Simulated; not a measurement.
# Ag5Sr, RPBE with spin-orbit coupling: a self-consistent calculation at fixed positions

Program: an electronic-structure code (development build), plane waves with its own PAW datasets. The cell matches entry 1509929 of the Crystallography Open Database, at 0.984 times its volume per atom.

## Input

Lengths are in Å, energies in eV and positions fractional. Keys for the starting density, mixing and convergence are left out.

```yaml
crystal:
  lattice:
    - [5.64378666, 0.0, 0.0]
    - [-2.82189333, 4.88765848, 0.0]
    - [0.0, 0.0, 4.59359482]
  atoms:
    - { symbol: Ag, position: [0.3333, 0.6667, 0.0] }
    - { symbol: Ag, position: [0.6666, 0.3333, 0.0] }
    - { symbol: Ag, position: [0.5, 0.0, 0.5] }
    - { symbol: Ag, position: [0.5, 0.5, 0.5] }
    - { symbol: Ag, position: [0.0, 0.5, 0.5] }
    - { symbol: Sr, position: [0.0, 0.0, 0.0] }
kpoints:
  mp_grid: { grid: [4, 4, 4], shift: [0.0, 0.0, 0.0] }
magnetization:
  noncollinear: true
  spin_orbit: true
scf:
  occupations: { method: fermi_dirac }
hamiltonian:
  pseudopotentials: { kind: paw_fr }
  xc: rpbe
basis:
  ecutwfc: 420
```

## Result

- Free energy: -41556.9856 eV per cell, -6926.1643 eV per atom (its zero depends on the PAW datasets)
- Energy extrapolated to zero smearing: -41556.9331 eV per cell
- Valence electrons: 105
- k-points at the start of the run: 21
- Spin: spinor wavefunctions, with every site's spin moment under 0.01 μB

Electrons near each atom are the smooth valence density's integral over a sphere (radii in Å: Ag 1.40, Sr 1.40). The spheres may overlap, only waves up to 11 Å⁻¹ are summed, and the values aren't ionic charges.

| Atom | Electrons |
|---|---|
| Ag 1 | 18.13 |
| Ag 2 | 18.13 |
| Ag 3 | 18.13 |
| Ag 4 | 18.14 |
| Ag 5 | 18.14 |
| Sr 6 | 8.01 |

Long-wave Fourier components of the smooth valence density, as its integral over the cell times exp(-iG·r), in electrons:

| h k l | d, Å | Re | Im |
|---|---|---|---|
| 1 0 0 | 4.888 | -25.3 | -0.01 |
| 1 -1 0 | 4.888 | -25.3 | -0.01 |
| 0 1 0 | 4.888 | -25.3 | 0.00 |
| 0 0 1 | 4.594 | -8.98 | 0.00 |
| 1 0 1 | 3.347 | 5.20 | 0.00 |
| 1 0 -1 | 3.347 | 5.20 | 0.00 |
| 1 -1 1 | 3.347 | 5.20 | 0.00 |
| 1 -1 -1 | 3.347 | 5.20 | 0.00 |
| 0 1 1 | 3.347 | 5.21 | 0.00 |
| 0 1 -1 | 3.347 | 5.21 | 0.00 |
| 2 -1 0 | 2.822 | 16.3 | 0.02 |
| 1 1 0 | 2.822 | 16.3 | 0.01 |
| 1 -2 0 | 2.822 | 16.3 | 0.01 |
| 2 0 0 | 2.444 | 24.6 | -0.01 |

This state isn't known to be the ground state.
